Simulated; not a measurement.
# Se6Rb2Zr2Ag2, RPBE: a self-consistent calculation at fixed positions

Program: an electronic-structure code (development build), plane waves with its own PAW datasets. The cell is a known structure type with other elements put in, then strained and with its atoms displaced. It was generated, and needn't be a real material.

## Input

Lengths are in Å, energies in eV and positions fractional. Keys for the starting density, mixing and convergence are left out.

```yaml
crystal:
  lattice:
    - [8.643287, 0.004245, -0.000285]
    - [0.00199, 4.055086, -0.000582]
    - [-3.824229, -0.003274, 9.716571]
  atoms:
    - { symbol: Se, position: [0.082461, 0.745154, 0.859448] }
    - { symbol: Se, position: [0.878121, 0.275257, 0.124347] }
    - { symbol: Rb, position: [0.734512, 0.254468, 0.699305] }
    - { symbol: Rb, position: [0.261234, 0.743896, 0.29409] }
    - { symbol: Se, position: [0.446463, 0.257549, 0.116895] }
    - { symbol: Se, position: [0.565198, 0.737976, 0.880994] }
    - { symbol: Zr, position: [0.693439, 0.720135, 0.168623] }
    - { symbol: Zr, position: [0.301413, 0.24129, 0.835926] }
    - { symbol: Se, position: [0.740169, 0.766256, 0.430589] }
    - { symbol: Se, position: [0.246688, 0.256414, 0.548805] }
    - { symbol: Ag, position: [0.049707, 0.762202, 0.607548] }
    - { symbol: Ag, position: [0.93178, 0.239621, 0.383975] }
kpoints:
  mp_grid: { grid: [3, 5, 2], shift: [0.0, 0.5, 0.0] }
magnetization:
  spin_polarized: false
scf:
  occupations: { method: fermi_dirac }
  lower_state_search: "off"
hamiltonian:
  pseudopotentials: { kind: paw }
  xc: rpbe
basis:
  ecutwfc: 420
```

## Result

- Free energy: -62989.6714 eV per cell, -5249.1393 eV per atom (its zero depends on the PAW datasets)
- Energy extrapolated to zero smearing: -62989.6693 eV per cell
- Valence electrons: 176
- k-points at the start of the run: 16
- Spin: not polarised

Electrons near each atom are the smooth valence density's integral over a sphere (radii in Å: Se 1.40, Rb 1.40, Zr 1.40, Ag 1.40). The spheres may overlap, only waves up to 11 Å⁻¹ are summed, and the values aren't ionic charges.

| Atom | Electrons |
|---|---|
| Se 1 | 15.04 |
| Se 2 | 15.11 |
| Rb 3 | 7.46 |
| Rb 4 | 7.47 |
| Se 5 | 15.09 |
| Se 6 | 15.01 |
| Zr 7 | 9.91 |
| Zr 8 | 9.67 |
| Se 9 | 15.11 |
| Se 10 | 15.01 |
| Ag 11 | 18.09 |
| Ag 12 | 18.13 |

Long-wave Fourier components of the smooth valence density, as its integral over the cell times exp(-iG·r), in electrons:

| h k l | d, Å | Re | Im |
|---|---|---|---|
| 0 0 1 | 9.716 | -6.70 | -1.64 |
| 1 0 0 | 8.043 | 20.0 | 5.80 |
| 1 0 -1 | 7.743 | -59.7 | -0.73 |
| 1 0 1 | 5.313 | -4.69 | 5.01 |
| 1 0 -2 | 5.059 | 6.14 | -2.74 |
| 0 0 2 | 4.858 | 5.99 | 2.42 |
| 2 0 -1 | 4.316 | -12.8 | -5.09 |
| 0 1 0 | 4.055 | -2.51 | -0.02 |
| 2 0 0 | 4.021 | -0.82 | 0.15 |
| 2 0 -2 | 3.872 | -12.3 | 0.76 |
| 0 1 -1 | 3.743 | 16.7 | -2.67 |
| 0 1 1 | 3.742 | -27.4 | 1.01 |
| 1 1 0 | 3.622 | -9.55 | 0.65 |
| 1 -1 0 | 3.620 | 13.2 | -2.89 |

This state isn't known to be the ground state.
